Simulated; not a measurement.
# Ta2NiO2, ωPBEh: a self-consistent calculation at fixed positions

Program: an electronic-structure code (development build), plane waves with its own PAW datasets. The cell is a crystal's, with a point defect. It was generated, and needn't be a real material.

## Input

Lengths are in Å, energies in eV and positions fractional. Keys for the starting density, mixing and convergence are left out.

```yaml
crystal:
  lattice:
    - [0.008433, 0.04479, 3.195137]
    - [-0.04532, -3.347243, -0.047636]
    - [5.589463, 1.725288, -1.559094]
  atoms:
    - { symbol: Ta, position: [0.386651, 0.362523, 0.712746] }
    - { symbol: Ta, position: [0.680884, 0.631297, 0.310674] }
    - { symbol: Ni, position: [0.064065, 0.993915, 0.00712], spin: 2.0 }
    - { symbol: O, position: [0.982447, 0.452423, 0.994825] }
    - { symbol: O, position: [0.809073, 0.796624, 0.669371] }
kpoints:
  mp_grid: { grid: [4, 3, 2], shift: [0, 0, 0] }
magnetization:
  spin_polarized: true
scf:
  occupations: { method: gaussian, width: 0.2958 }
hamiltonian:
  pseudopotentials: { kind: paw }
  xc: wpbeh
basis:
  ecutwfc: 420
```

## Result

The hybrid ran on the mesh above. Its free energy and density were then corrected to a 6×6×3 mesh, by adding the change that a PBE run showed between the two meshes.

- Free energy: -26816.6073 eV per cell, -5363.3215 eV per atom (its zero depends on the PAW datasets)
- Valence electrons: 56
- k-points at the start of the run: 14
- Spin: collinear, with every site's spin moment under 0.01 μB

Electrons near each atom are the smooth valence density's integral over a sphere (radii in Å: Ta 1.40, Ni 1.38, O 0.95). The spheres may overlap, only waves up to 11 Å⁻¹ are summed, and the values aren't ionic charges.

| Atom | Electrons |
|---|---|
| Ta 1 | 11.18 |
| Ta 2 | 11.08 |
| Ni 3 | 19.69 |
| O 4 | 6.07 |
| O 5 | 5.88 |

Long-wave Fourier components of the smooth valence density, as its integral over the cell times exp(-iG·r), in electrons:

| h k l | d, Å | Re | Im |
|---|---|---|---|
| 0 0 1 | 5.569 | 12.9 | 4.54 |
| 0 1 -1 | 3.228 | 5.88 | -3.81 |
| 0 1 0 | 3.181 | 1.98 | 3.22 |
| 1 0 0 | 3.074 | 10.8 | 0.84 |
| 1 0 -1 | 3.067 | 12.6 | -6.77 |
| 0 0 2 | 2.785 | 5.59 | -2.83 |
| 0 1 -2 | 2.519 | 14.8 | 1.38 |
| 0 1 1 | 2.453 | 13.9 | -2.71 |
| 1 0 1 | 2.427 | 19.6 | -7.82 |
| 1 0 -2 | 2.416 | 20.6 | -4.89 |
| 1 -1 0 | 2.343 | 19.6 | -6.80 |
| 1 1 -1 | 2.278 | 19.5 | -4.71 |
| 1 -1 1 | 2.177 | 2.33 | -0.75 |
| 1 -1 -1 | 2.143 | 3.46 | -6.10 |

This state isn't known to be the ground state.
